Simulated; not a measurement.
# SeHg, a composed functional: a self-consistent calculation at fixed positions

Program: an electronic-structure code (development build), plane waves with its own PAW datasets. The system is an isolated atom, molecule or cluster in a periodic box.

## Input

Lengths are in Å, energies in eV and positions fractional. Keys for the starting density, mixing and convergence are left out.

```yaml
crystal:
  lattice:
    - [11.176782, 0.0, 0.0]
    - [0.0, 9.315783, 0.0]
    - [0.0, 0.0, 12.721186]
  atoms:
    - { symbol: Se, position: [0.409808, 0.59714, 0.715679] }
    - { symbol: Hg, position: [0.463311, 0.502756, 0.951934] }
kpoints:
  mp_grid: { grid: [1, 1, 1], shift: [0.0, 0.0, 0.0] }
magnetization:
  spin_polarized: false
scf:
  occupations: { method: fermi_dirac }
  lower_state_search: "off"
hamiltonian:
  pseudopotentials: { kind: paw }
  xc:
    exchange: { pbe: { weight: 1.0, kappa: 1.292, mu: 0.1762 } }
    correlation: pbe
basis:
  ecutwfc: 420
```

## Result

- Free energy: -19196.2175 eV per cell, -9598.1088 eV per atom (its zero depends on the PAW datasets)
- Energy extrapolated to zero smearing: -19196.0407 eV per cell
- Valence electrons: 36
- k-points at the start of the run: 1
- Spin: not polarised

Electrons near each atom are the smooth valence density's integral over a sphere (radii in Å: Se 1.40, Hg 1.40). The spheres may overlap, only waves up to 11 Å⁻¹ are summed, and the values aren't ionic charges.

| Atom | Electrons |
|---|---|
| Se 1 | 14.53 |
| Hg 2 | 18.42 |

Long-wave Fourier components of the smooth valence density, as its integral over the cell times exp(-iG·r), in electrons:

| h k l | d, Å | Re | Im |
|---|---|---|---|
| 0 0 1 | 12.721 | 15.1 | 21.1 |
| 1 0 0 | 11.177 | -31.7 | -12.7 |
| 0 1 0 | 9.316 | -31.4 | 9.11 |
| 1 0 1 | 8.396 | -5.32 | -20.2 |
| 1 0 -1 | 8.396 | -23.8 | 15.6 |
| 0 1 1 | 7.516 | -23.3 | -18.9 |
| 0 1 -1 | 7.516 | -6.38 | 15.9 |
| 1 1 0 | 7.156 | 32.5 | 3.20 |
| 1 -1 0 | 7.156 | 23.3 | 18.1 |
| 0 0 2 | 6.361 | 1.34 | 4.02 |
| 1 1 1 | 6.237 | 12.9 | 22.9 |
| 1 1 -1 | 6.237 | 13.9 | -15.5 |
| 1 -1 1 | 6.237 | 0.81 | 11.8 |
| 1 -1 -1 | 6.237 | 29.5 | -9.20 |

This state isn't known to be the ground state.
